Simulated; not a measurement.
# Mo2VF8Rb, r2SCAN: a self-consistent calculation at fixed positions

Program: an electronic-structure code (development build), plane waves with its own PAW datasets. The cell is a known structure type with other elements put in, at an estimated volume. It was generated, and needn't be a real material.

## Input

Lengths are in Å, energies in eV and positions fractional. Keys for the starting density, mixing and convergence are left out.

```yaml
crystal:
  lattice:
    - [5.858702, 0.0, 0.0]
    - [-2.929351, 5.073789, 0.0]
    - [0.0, 0.0, 8.253092]
  atoms:
    - { symbol: Mo, position: [0.6667, 0.3333, 0.28729] }
    - { symbol: Mo, position: [0.3333, 0.6667, 0.71271] }
    - { symbol: V, position: [0.0, 0.0, 0.5] }
    - { symbol: F, position: [0.6667, 0.3333, 0.0735] }
    - { symbol: F, position: [0.3333, 0.6667, 0.9265] }
    - { symbol: Rb, position: [0.0, 0.0, 0.0] }
    - { symbol: F, position: [0.1627, 0.8373, 0.6445] }
    - { symbol: F, position: [0.1627, 0.3254, 0.6445] }
    - { symbol: F, position: [0.6746, 0.8373, 0.6445] }
    - { symbol: F, position: [0.8373, 0.1627, 0.3555] }
    - { symbol: F, position: [0.3254, 0.1627, 0.3555] }
    - { symbol: F, position: [0.8373, 0.6746, 0.3555] }
kpoints:
  mp_grid: { grid: [4, 4, 2], shift: [0.0, 0.0, 0.0] }
magnetization:
  spin_polarized: false
scf:
  occupations: { method: fermi_dirac, width: 0.0127 }
  lower_state_search: "off"
hamiltonian:
  pseudopotentials: { kind: paw }
  xc: r2scan
basis:
  ecutwfc: 500
```

## Result

- Free energy: -22603.1209 eV per cell, -1883.5934 eV per atom (its zero depends on the PAW datasets)
- Energy extrapolated to zero smearing: -22603.1192 eV per cell
- Valence electrons: 106
- k-points at the start of the run: 14
- Spin: not polarised

Electrons near each atom are the smooth valence density's integral over a sphere (radii in Å: Mo 1.40, V 1.40, F 0.96, Rb 1.40). The spheres may overlap, only waves up to 11 Å⁻¹ are summed, and the values aren't ionic charges.

| Atom | Electrons |
|---|---|
| Mo 1 | 14.21 |
| Mo 2 | 14.21 |
| V 3 | 12.45 |
| F 4 | 6.84 |
| F 5 | 6.84 |
| Rb 6 | 7.43 |
| F 7 | 6.85 |
| F 8 | 6.85 |
| F 9 | 6.85 |
| F 10 | 6.85 |
| F 11 | 6.85 |
| F 12 | 6.85 |

Long-wave Fourier components of the smooth valence density, as its integral over the cell times exp(-iG·r), in electrons:

| h k l | d, Å | Re | Im |
|---|---|---|---|
| 0 0 1 | 8.253 | -23.0 | 0.00 |
| 1 0 0 | 5.074 | 7.41 | 0.00 |
| 0 1 0 | 5.074 | 7.41 | 0.00 |
| 1 -1 0 | 5.074 | 7.39 | 0.00 |
| 1 0 1 | 4.322 | 17.8 | 0.00 |
| 1 0 -1 | 4.322 | -42.1 | 0.00 |
| 0 1 1 | 4.322 | -42.1 | 0.00 |
| 0 1 -1 | 4.322 | 17.8 | 0.00 |
| 1 -1 1 | 4.322 | -42.1 | 0.00 |
| 1 -1 -1 | 4.322 | 17.8 | 0.00 |
| 0 0 2 | 4.127 | -3.40 | 0.00 |
| 1 0 2 | 3.201 | 7.92 | 0.00 |
| 1 0 -2 | 3.201 | 23.0 | 0.00 |
| 0 1 2 | 3.201 | 23.0 | 0.00 |

This state isn't known to be the ground state.
